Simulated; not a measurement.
# Ba2PdClO2, a composed functional: a self-consistent calculation at fixed positions

Program: an electronic-structure code (development build), plane waves with its own PAW datasets. The cell is a known structure type with other elements put in, at an estimated volume. It was generated, and needn't be a real material.

## Input

Lengths are in Å, energies in eV and positions fractional. Keys for the starting density, mixing and convergence are left out.

```yaml
crystal:
  lattice:
    - [2.15510828, 3.73275543, 0.0]
    - [-2.15510828, 3.73275543, 0.0]
    - [0.0, -2.48850295, 9.6265526]
  atoms:
    - { symbol: Ba, position: [0.255, 0.255, 0.765] }
    - { symbol: Ba, position: [0.745, 0.745, 0.235] }
    - { symbol: Pd, position: [0.5, 0.5, 0.5] }
    - { symbol: Cl, position: [0.0, 0.0, 0.0] }
    - { symbol: O, position: [0.437, 0.437, 0.311] }
    - { symbol: O, position: [0.563, 0.563, 0.689] }
kpoints:
  mp_grid: { grid: [5, 5, 2], shift: [0.5, 0.5, 0.5] }
magnetization:
  spin_polarized: false
scf:
  occupations: { method: fermi_dirac }
  lower_state_search: "off"
hamiltonian:
  pseudopotentials: { kind: paw }
  xc: { exchange: b88, correlation: lyp }
basis:
  ecutwfc: 420
```

## Result

- Free energy: -21154.6949 eV per cell, -3525.7825 eV per atom (its zero depends on the PAW datasets)
- Energy extrapolated to zero smearing: -21154.5955 eV per cell
- Valence electrons: 57
- k-points at the start of the run: 15
- Spin: not polarised

Electrons near each atom are the smooth valence density's integral over a sphere (radii in Å: Ba 1.40, Pd 1.40, Cl 1.28, O 0.95). The spheres may overlap, only waves up to 11 Å⁻¹ are summed, and the values aren't ionic charges.

| Atom | Electrons |
|---|---|
| Ba 1 | 7.39 |
| Ba 2 | 7.39 |
| Pd 3 | 17.92 |
| Cl 4 | 6.23 |
| O 5 | 5.73 |
| O 6 | 5.73 |

Long-wave Fourier components of the smooth valence density, as its integral over the cell times exp(-iG·r), in electrons:

| h k l | d, Å | Re | Im |
|---|---|---|---|
| 0 0 1 | 9.627 | -13.4 | 0.00 |
| 0 0 2 | 4.813 | 0.31 | 0.00 |
| 1 1 -1 | 3.702 | -18.5 | 0.00 |
| 0 1 0 | 3.702 | -18.5 | 0.00 |
| 1 0 0 | 3.702 | -18.5 | 0.00 |
| 0 1 -1 | 3.614 | 15.4 | 0.00 |
| 1 1 0 | 3.614 | 15.4 | 0.00 |
| 1 0 -1 | 3.614 | 15.4 | 0.00 |
| 1 1 -2 | 3.316 | 24.5 | 0.00 |
| 0 1 1 | 3.316 | 24.5 | 0.00 |
| 1 0 1 | 3.316 | 24.5 | 0.00 |
| 0 0 3 | 3.209 | -2.13 | 0.00 |
| 0 1 -2 | 3.135 | -5.53 | 0.00 |
| 1 1 1 | 3.135 | -5.54 | 0.00 |

This state isn't known to be the ground state.
